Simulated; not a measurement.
# ReRu, PBE: a self-consistent calculation at fixed positions

Program: an electronic-structure code (development build), plane waves with its own PAW datasets. The cell is a known structure type with other elements put in, then strained and with its atoms displaced. It was generated, and needn't be a real material.

## Input

Lengths are in Å, energies in eV and positions fractional. Keys for the starting density, mixing and convergence are left out.

```yaml
crystal:
  lattice:
    - [2.975875, -0.028019, -0.00557]
    - [-0.028019, 2.96888, 0.037188]
    - [-0.00557, 0.037188, 2.974723]
  atoms:
    - { symbol: Re, position: [0.539763, 0.416271, 0.529429] }
    - { symbol: Ru, position: [0.013256, 0.052427, 0.01475] }
kpoints:
  mp_grid: { grid: [6, 6, 6], shift: [0.5, 0.5, 0.5] }
magnetization:
  spin_polarized: false
scf:
  occupations: { method: fermi_dirac }
  lower_state_search: "off"
hamiltonian:
  pseudopotentials: { kind: paw }
  xc: pbe
basis:
  ecutwfc: 420
```

## Result

- Free energy: -16744.5409 eV per cell, -8372.2705 eV per atom (its zero depends on the PAW datasets)
- Energy extrapolated to zero smearing: -16744.4961 eV per cell
- Valence electrons: 31
- k-points at the start of the run: 108
- Spin: not polarised

Electrons near each atom are the smooth valence density's integral over a sphere (radii in Å: Re 1.40, Ru 1.40). The spheres may overlap, only waves up to 11 Å⁻¹ are summed, and the values aren't ionic charges.

| Atom | Electrons |
|---|---|
| Re 1 | 14.41 |
| Ru 2 | 16.13 |

Long-wave Fourier components of the smooth valence density, as its integral over the cell times exp(-iG·r), in electrons:

| h k l | d, Å | Re | Im |
|---|---|---|---|
| 1 0 0 | 2.975 | 1.65 | 1.24 |
| 0 0 1 | 2.974 | 1.53 | 0.63 |
| 0 1 0 | 2.968 | 2.04 | -7.30 |
| 0 1 1 | 2.127 | 10.6 | -0.92 |
| 1 -1 0 | 2.121 | 9.74 | -1.98 |
| 1 0 -1 | 2.107 | 11.3 | -0.27 |
| 1 0 1 | 2.100 | 10.6 | -3.18 |
| 1 1 0 | 2.082 | 10.3 | -1.14 |
| 0 1 -1 | 2.075 | 9.61 | 1.72 |
| 1 -1 -1 | 1.744 | 1.35 | 3.36 |
| 1 1 1 | 1.718 | 0.50 | -2.35 |
| 1 -1 1 | 1.711 | 2.33 | 3.31 |
| 1 1 -1 | 1.694 | 1.11 | -2.70 |
| 2 0 0 | 1.488 | 4.89 | -1.54 |

This state isn't known to be the ground state.
